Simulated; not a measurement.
# Sc2In2Ag3Au, r2SCAN: a self-consistent calculation at fixed positions

Program: an electronic-structure code (development build), plane waves with its own PAW datasets. The cell is a crystal's, with a point defect. It was generated, and needn't be a real material.

## Input

Lengths are in Å, energies in eV and positions fractional. Keys for the starting density, mixing and convergence are left out.

```yaml
crystal:
  lattice:
    - [-6.811642, 3.296911, 3.573605]
    - [3.430785, 0.077168, 3.546365]
    - [3.459309, 3.355243, 0.048643]
  atoms:
    - { symbol: Sc, position: [0.216599, 0.741057, 0.686496] }
    - { symbol: Sc, position: [0.752314, 0.242147, 0.278033] }
    - { symbol: In, position: [0.00169, 0.976603, 0.027158] }
    - { symbol: In, position: [0.478002, 0.440945, 0.533617] }
    - { symbol: Ag, position: [0.157312, 0.399564, 0.426894] }
    - { symbol: Ag, position: [0.619107, 0.883388, 0.833572] }
    - { symbol: Ag, position: [0.394466, 0.154971, 0.158494] }
    - { symbol: Au, position: [0.858144, 0.659217, 0.531835] }
kpoints:
  mp_grid: { grid: [3, 4, 5], shift: [0.0, 0.0, 0.5] }
magnetization:
  spin_polarized: false
scf:
  occupations: { method: fermi_dirac }
  lower_state_search: "off"
hamiltonian:
  pseudopotentials: { kind: paw }
  xc: r2scan
basis:
  ecutwfc: 500
```

## Result

- Free energy: -51482.0108 eV per cell, -6435.2513 eV per atom (its zero depends on the PAW datasets)
- Energy extrapolated to zero smearing: -51481.9535 eV per cell
- Valence electrons: 124
- k-points at the start of the run: 31
- Spin: not polarised

Electrons near each atom are the smooth valence density's integral over a sphere (radii in Å: Sc 1.40, In 1.40, Ag 1.40, Au 1.40). The spheres may overlap, only waves up to 11 Å⁻¹ are summed, and the values aren't ionic charges.

| Atom | Electrons |
|---|---|
| Sc 1 | 9.55 |
| Sc 2 | 9.46 |
| In 3 | 11.55 |
| In 4 | 11.59 |
| Ag 5 | 18.28 |
| Ag 6 | 18.13 |
| Ag 7 | 18.19 |
| Au 8 | 17.98 |

Long-wave Fourier components of the smooth valence density, as its integral over the cell times exp(-iG·r), in electrons:

| h k l | d, Å | Re | Im |
|---|---|---|---|
| 1 0 0 | 7.914 | -3.88 | -1.53 |
| 0 1 0 | 4.195 | 0.17 | -1.08 |
| 1 -1 -1 | 4.167 | 13.9 | 0.95 |
| 0 0 1 | 4.032 | -16.3 | -3.50 |
| 0 1 1 | 4.020 | 7.27 | -0.50 |
| 2 0 0 | 3.957 | -0.58 | -0.70 |
| 1 0 -1 | 3.945 | -0.97 | 6.61 |
| 1 -1 0 | 3.899 | 7.83 | -2.98 |
| 1 1 0 | 3.540 | -23.8 | 18.5 |
| 2 -1 -1 | 3.425 | -23.3 | 2.19 |
| 1 0 1 | 3.320 | -18.8 | -0.30 |
| 1 1 1 | 3.193 | 9.97 | -5.02 |
| 2 0 -1 | 3.180 | -3.18 | -3.09 |
| 2 -1 0 | 3.062 | 2.99 | 0.77 |

This state isn't known to be the ground state.
